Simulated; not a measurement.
# Ca3NAs, HSE06: a self-consistent calculation at fixed positions

Program: an electronic-structure code (development build), plane waves with its own PAW datasets. The cell is a known structure type with other elements put in, then strained and with its atoms displaced. It was generated, and needn't be a real material.

## Input

Lengths are in Å, energies in eV and positions fractional. Keys for the starting density, mixing and convergence are left out.

```yaml
crystal:
  lattice:
    - [4.734386, -0.030607, -0.007929]
    - [-0.030607, 4.625094, 0.057384]
    - [-0.007929, 0.057384, 4.637167]
  atoms:
    - { symbol: Ca, position: [0.002653, 0.489687, 0.510836] }
    - { symbol: Ca, position: [0.502759, 0.992669, 0.504578] }
    - { symbol: Ca, position: [0.497568, 0.47794, 0.996893] }
    - { symbol: "N", position: [0.503226, 0.502386, 0.495123] }
    - { symbol: As, position: [0.005522, 0.006866, 0.009017] }
kpoints:
  mp_grid: { grid: [2, 2, 2], shift: [0, 0, 0] }
magnetization:
  spin_polarized: false
scf:
  occupations: { method: gaussian, width: 0.1706 }
hamiltonian:
  pseudopotentials: { kind: paw }
  xc: hse06
basis:
  ecutwfc: 420
```

## Result

The hybrid ran on the mesh above. Its free energy and density were then corrected to a 4×4×4 mesh, by adding the change that a PBE run showed between the two meshes.

- Free energy: -10699.6154 eV per cell, -2139.9231 eV per atom (its zero depends on the PAW datasets)
- Valence electrons: 50
- k-points at the start of the run: 8
- Spin: not polarised

Electrons near each atom are the smooth valence density's integral over a sphere (radii in Å: Ca 1.40, N 1.02, As 1.40). The spheres may overlap, only waves up to 11 Å⁻¹ are summed, and the values aren't ionic charges.

| Atom | Electrons |
|---|---|
| Ca 1 | 8.58 |
| Ca 2 | 8.62 |
| Ca 3 | 8.62 |
| N 4 | 4.91 |
| As 5 | 14.06 |

Long-wave Fourier components of the smooth valence density, as the integral over the cell of the density times exp(-iG·r), in electrons:

| h k l | d, Å | Re | Im |
|---|---|---|---|
| 1 0 0 | 4.734 | 0.55 | -0.46 |
| 0 0 1 | 4.636 | 0.55 | 0.01 |
| 0 1 0 | 4.624 | 0.62 | -1.65 |
| 1 -1 0 | 3.329 | 8.72 | 0.20 |
| 1 0 -1 | 3.317 | 8.72 | -0.18 |
| 0 1 1 | 3.315 | 8.72 | -2.10 |
| 1 0 1 | 3.307 | 8.67 | -0.92 |
| 1 1 0 | 3.287 | 8.56 | -0.51 |
| 0 1 -1 | 3.234 | 8.53 | -0.40 |
| 1 -1 -1 | 2.730 | 21.6 | -0.26 |
| 1 1 1 | 2.701 | 21.3 | -0.45 |
| 1 -1 1 | 2.679 | 21.2 | -2.28 |
| 1 1 -1 | 2.662 | 21.1 | 1.57 |
| 2 0 0 | 2.367 | 24.4 | -0.85 |

This state isn't known to be the ground state.
